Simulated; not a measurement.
# Ge2Fe4O8, PBE +U: a self-consistent calculation at fixed positions

Program: an electronic-structure code (development build), plane waves with its own PAW datasets. The cell is strained, with displaced atoms. It was generated, and needn't be a real material.

## Input

Lengths are in Å, energies in eV and positions fractional. Keys for the starting density, mixing and convergence are left out.

```yaml
crystal:
  lattice:
    - [-0.029898, 4.134596, 4.152796]
    - [4.152039, -0.024743, 4.147641]
    - [4.14125, 4.118652, -0.013954]
  atoms:
    - { symbol: Ge, position: [0.09577, 0.133025, 0.120393] }
    - { symbol: Ge, position: [0.837589, 0.920856, 0.874002] }
    - { symbol: Fe, position: [0.48492, 0.500858, 0.506969], spin: 4.0 }
    - { symbol: Fe, position: [0.002476, 0.498046, 0.513568], spin: 4.0 }
    - { symbol: Fe, position: [0.502024, 0.488801, 0.001339], spin: 4.0 }
    - { symbol: Fe, position: [0.491824, 0.010039, 0.515347], spin: -4.0 }
    - { symbol: O, position: [0.232652, 0.246247, 0.261649] }
    - { symbol: O, position: [0.257825, 0.7559, 0.728783] }
    - { symbol: O, position: [0.254292, 0.234886, 0.751416] }
    - { symbol: O, position: [0.766372, 0.216057, 0.752715] }
    - { symbol: O, position: [0.754834, 0.259518, 0.229298] }
    - { symbol: O, position: [0.754893, 0.743618, 0.750101] }
    - { symbol: O, position: [0.249917, 0.762221, 0.232926] }
    - { symbol: O, position: [0.756157, 0.755466, 0.250344] }
kpoints:
  mp_grid: { grid: [4, 4, 4], shift: [0.5, 0.5, 0.5] }
magnetization:
  spin_polarized: true
scf:
  occupations: { method: gaussian, width: 0.1065 }
hamiltonian:
  pseudopotentials: { kind: paw }
  xc: pbe
  hubbard:
    projectors: all-electron-ortho-atomic
    sites: [{ species: Fe, l: d, u_eff: 4.71 }]
total_charge: -1
basis:
  ecutwfc: 420
```

## Result

- Free energy: -31025.8980 eV per cell, -2216.1356 eV per atom (its zero depends on the PAW datasets)
- Energy extrapolated to zero smearing: -31025.8963 eV per cell
- Valence electrons: 141
- k-points at the start of the run: 32
- Spin: collinear
- Total spin moment of the cell: about 7.1 μB

Electrons near each atom are the smooth valence density's integral over a sphere (radii in Å: Ge 1.40, Fe 1.40, O 0.95). The spheres may overlap, only waves up to 11 Å⁻¹ are summed, and the values aren't ionic charges. The spin moments are the program's own, from other spheres that don't overlap.

| Atom | Electrons | Spin moment, μB |
|---|---|---|
| Ge 1 | 15.02 | 0.00 |
| Ge 2 | 15.70 | 0.00 |
| Fe 3 | 15.92 | 2.72 |
| Fe 4 | 15.74 | 3.31 |
| Fe 5 | 15.69 | 3.29 |
| Fe 6 | 15.88 | -3.25 |
| O 7 | 5.76 | 0.03 |
| O 8 | 5.75 | 0.02 |
| O 9 | 5.88 | 0.01 |
| O 10 | 6.20 | 0.05 |
| O 11 | 5.94 | 0.02 |
| O 12 | 5.80 | 0.02 |
| O 13 | 5.79 | 0.08 |
| O 14 | 5.76 | 0.02 |

Long-wave Fourier components of the smooth valence density, as its integral over the cell times exp(-iG·r), in electrons:

| h k l | d, Å | Re | Im |
|---|---|---|---|
| 1 0 0 | 4.814 | -10.5 | 1.15 |
| 0 1 0 | 4.807 | -7.54 | -4.68 |
| 0 0 1 | 4.790 | -10.5 | 3.26 |
| 1 1 1 | 4.769 | 12.5 | -3.42 |
| 0 1 1 | 4.161 | 3.06 | -0.13 |
| 1 1 0 | 4.157 | 2.17 | 0.76 |
| 1 0 1 | 4.139 | -0.15 | 2.21 |
| 1 -1 0 | 2.949 | 17.7 | 6.58 |
| 1 0 -1 | 2.948 | 18.6 | 7.71 |
| 0 1 -1 | 2.936 | 18.6 | -4.67 |
| 1 2 1 | 2.934 | -18.1 | 1.71 |
| 2 1 1 | 2.930 | -18.1 | -3.33 |
| 1 1 2 | 2.920 | -17.9 | 0.68 |
| 1 -1 -1 | 2.517 | 33.0 | 5.15 |

This state isn't known to be the ground state.
